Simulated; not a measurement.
# Lu4Ge12, r2SCAN: a self-consistent calculation at fixed positions

Program: an electronic-structure code (development build), plane waves with its own PAW datasets. The cell is a known structure type with other elements put in, at an estimated volume. It was generated, and needn't be a real material.

## Input

Lengths are in Å, energies in eV and positions fractional. Keys for the starting density, mixing and convergence are left out.

```yaml
crystal:
  lattice:
    - [0.0, 7.566804, 0.0]
    - [7.566804, 0.0, 0.0]
    - [3.783402, 3.783402, -5.862863]
  atoms:
    - { symbol: Lu, position: [0.82894, 0.82894, 0.34212] }
    - { symbol: Lu, position: [0.17106, 0.17106, 0.65788] }
    - { symbol: Lu, position: [0.75, 0.25, 0.5] }
    - { symbol: Lu, position: [0.25, 0.75, 0.5] }
    - { symbol: Ge, position: [0.33724, 0.0, 0.0] }
    - { symbol: Ge, position: [0.0, 0.66276, 0.0] }
    - { symbol: Ge, position: [0.66276, 0.0, 0.0] }
    - { symbol: Ge, position: [0.0, 0.33724, 0.0] }
    - { symbol: Ge, position: [0.21181, 0.57725, 0.21094] }
    - { symbol: Ge, position: [0.57725, 0.57725, 0.21094] }
    - { symbol: Ge, position: [0.57725, 0.21181, 0.21094] }
    - { symbol: Ge, position: [0.21181, 0.21181, 0.21094] }
    - { symbol: Ge, position: [0.78819, 0.78819, 0.78906] }
    - { symbol: Ge, position: [0.42275, 0.78819, 0.78906] }
    - { symbol: Ge, position: [0.42275, 0.42275, 0.78906] }
    - { symbol: Ge, position: [0.78819, 0.42275, 0.78906] }
kpoints:
  mp_grid: { grid: [3, 3, 3], shift: [0.0, 0.0, 0.0] }
magnetization:
  spin_polarized: false
scf:
  occupations: { method: fermi_dirac }
  lower_state_search: "off"
hamiltonian:
  pseudopotentials: { kind: paw }
  xc: r2scan
basis:
  ecutwfc: 500
```

## Result

- Free energy: -110611.7890 eV per cell, -6913.2368 eV per atom (its zero depends on the PAW datasets)
- Energy extrapolated to zero smearing: -110611.6960 eV per cell
- Valence electrons: 268
- k-points at the start of the run: 6
- Spin: not polarised

Electrons near each atom are the smooth valence density's integral over a sphere (radii in Å: Lu 1.40, Ge 1.40). The spheres may overlap, only waves up to 11 Å⁻¹ are summed, and the values aren't ionic charges.

| Atom | Electrons |
|---|---|
| Lu 1 | 22.61 |
| Lu 2 | 22.61 |
| Lu 3 | 22.73 |
| Lu 4 | 22.73 |
| Ge 5 | 13.08 |
| Ge 6 | 13.08 |
| Ge 7 | 13.08 |
| Ge 8 | 13.08 |
| Ge 9 | 13.01 |
| Ge 10 | 13.01 |
| Ge 11 | 13.01 |
| Ge 12 | 13.01 |
| Ge 13 | 13.01 |
| Ge 14 | 13.01 |
| Ge 15 | 13.01 |
| Ge 16 | 13.01 |

Long-wave Fourier components of the smooth valence density, as its integral over the cell times exp(-iG·r), in electrons:

| h k l | d, Å | Re | Im |
|---|---|---|---|
| 0 1 0 | 6.358 | 0.75 | 0.00 |
| 0 1 1 | 6.358 | 0.75 | 0.00 |
| 1 0 0 | 6.358 | 0.75 | 0.00 |
| 1 0 1 | 6.358 | 0.75 | 0.00 |
| 0 0 1 | 5.863 | 5.81 | 0.00 |
| 1 1 1 | 5.351 | -9.05 | 0.00 |
| 1 -1 0 | 5.351 | -9.05 | 0.00 |
| 1 1 0 | 3.952 | -1.61 | 0.00 |
| 1 1 2 | 3.952 | -1.61 | 0.00 |
| 1 -1 1 | 3.952 | -1.61 | 0.00 |
| 1 -1 -1 | 3.952 | -1.61 | 0.00 |
| 0 2 1 | 3.783 | 30.8 | 0.00 |
| 2 0 1 | 3.783 | 30.8 | 0.00 |
| 0 1 2 | 3.473 | -12.8 | 0.00 |

This state isn't known to be the ground state.
